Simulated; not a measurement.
# Y2O4Cu2, PBE: a self-consistent calculation at fixed positions

Program: an electronic-structure code (development build), plane waves with its own PAW datasets. The cell is strained, with displaced atoms. It was generated, and needn't be a real material.

## Input

Lengths are in Å, energies in eV and positions fractional. Keys for the starting density, mixing and convergence are left out.

```yaml
crystal:
  lattice:
    - [1.826813, 3.151256, 0.004224]
    - [-1.822627, 3.14884, 6.9e-05]
    - [0.013387, 0.007987, 11.717313]
  atoms:
    - { symbol: "Y", position: [0.002786, 0.987689, 0.003621] }
    - { symbol: "Y", position: [0.003663, 0.983596, 0.500994] }
    - { symbol: O, position: [0.322493, 0.342381, 0.092959] }
    - { symbol: O, position: [0.645184, 0.675697, 0.589716] }
    - { symbol: O, position: [0.329604, 0.339373, 0.415097] }
    - { symbol: O, position: [0.666068, 0.665513, 0.912808] }
    - { symbol: Cu, position: [0.319784, 0.330479, 0.247676], spin: 1, spin_axis: [-0.76845, -0.63989, 0.00435] }
    - { symbol: Cu, position: [0.66409, 0.671728, 0.752648], spin: 1, spin_axis: [0.0005, -0.50595, 0.86256] }
kpoints:
  mp_grid: { grid: [6, 6, 2], shift: [0.5, 0.0, 0.0] }
magnetization:
  noncollinear: true
  spin_orbit: false
scf:
  occupations: { method: methfessel_paxton, width: 0.0167 }
hamiltonian:
  pseudopotentials: { kind: paw }
  xc: pbe
basis:
  ecutwfc: 420
```

## Result

- Free energy: -23226.2853 eV per cell, -2903.2857 eV per atom (its zero depends on the PAW datasets)
- Energy extrapolated to zero smearing: -23226.2853 eV per cell
- Valence electrons: 84
- k-points at the start of the run: 36
- Spin: spinor wavefunctions, with every site's spin moment under 0.01 μB

Electrons near each atom are the smooth valence density's integral over a sphere (radii in Å: Y 1.40, O 0.95, Cu 1.40). The spheres may overlap, only waves up to 11 Å⁻¹ are summed, and the values aren't ionic charges.

| Atom | Electrons |
|---|---|
| Y 1 | 8.84 |
| Y 2 | 8.88 |
| O 3 | 5.71 |
| O 4 | 5.68 |
| O 5 | 5.67 |
| O 6 | 5.68 |
| Cu 7 | 18.75 |
| Cu 8 | 18.69 |

Long-wave Fourier components of the smooth valence density, as the integral over the cell of the density times exp(-iG·r), in electrons:

| h k l | d, Å | Re | Im |
|---|---|---|---|
| 0 0 1 | 11.717 | 0.45 | -0.19 |
| 0 0 2 | 5.859 | -7.85 | -0.75 |
| 0 0 3 | 3.906 | -2.06 | -0.29 |
| 1 0 0 | 3.160 | -12.4 | -1.50 |
| 0 1 0 | 3.156 | -12.8 | 1.44 |
| 1 1 0 | 3.150 | -14.3 | -0.13 |
| 1 0 1 | 3.053 | -33.7 | -1.48 |
| 1 0 -1 | 3.049 | 34.5 | 2.26 |
| 0 1 -1 | 3.048 | 33.5 | -0.47 |
| 0 1 1 | 3.046 | -34.4 | 0.36 |
| 1 1 1 | 3.043 | 32.3 | 0.96 |
| 1 1 -1 | 3.041 | -33.3 | -1.39 |
| 0 0 4 | 2.929 | 28.3 | 0.02 |
| 1 0 2 | 2.784 | 17.7 | 0.34 |

This state isn't known to be the ground state.
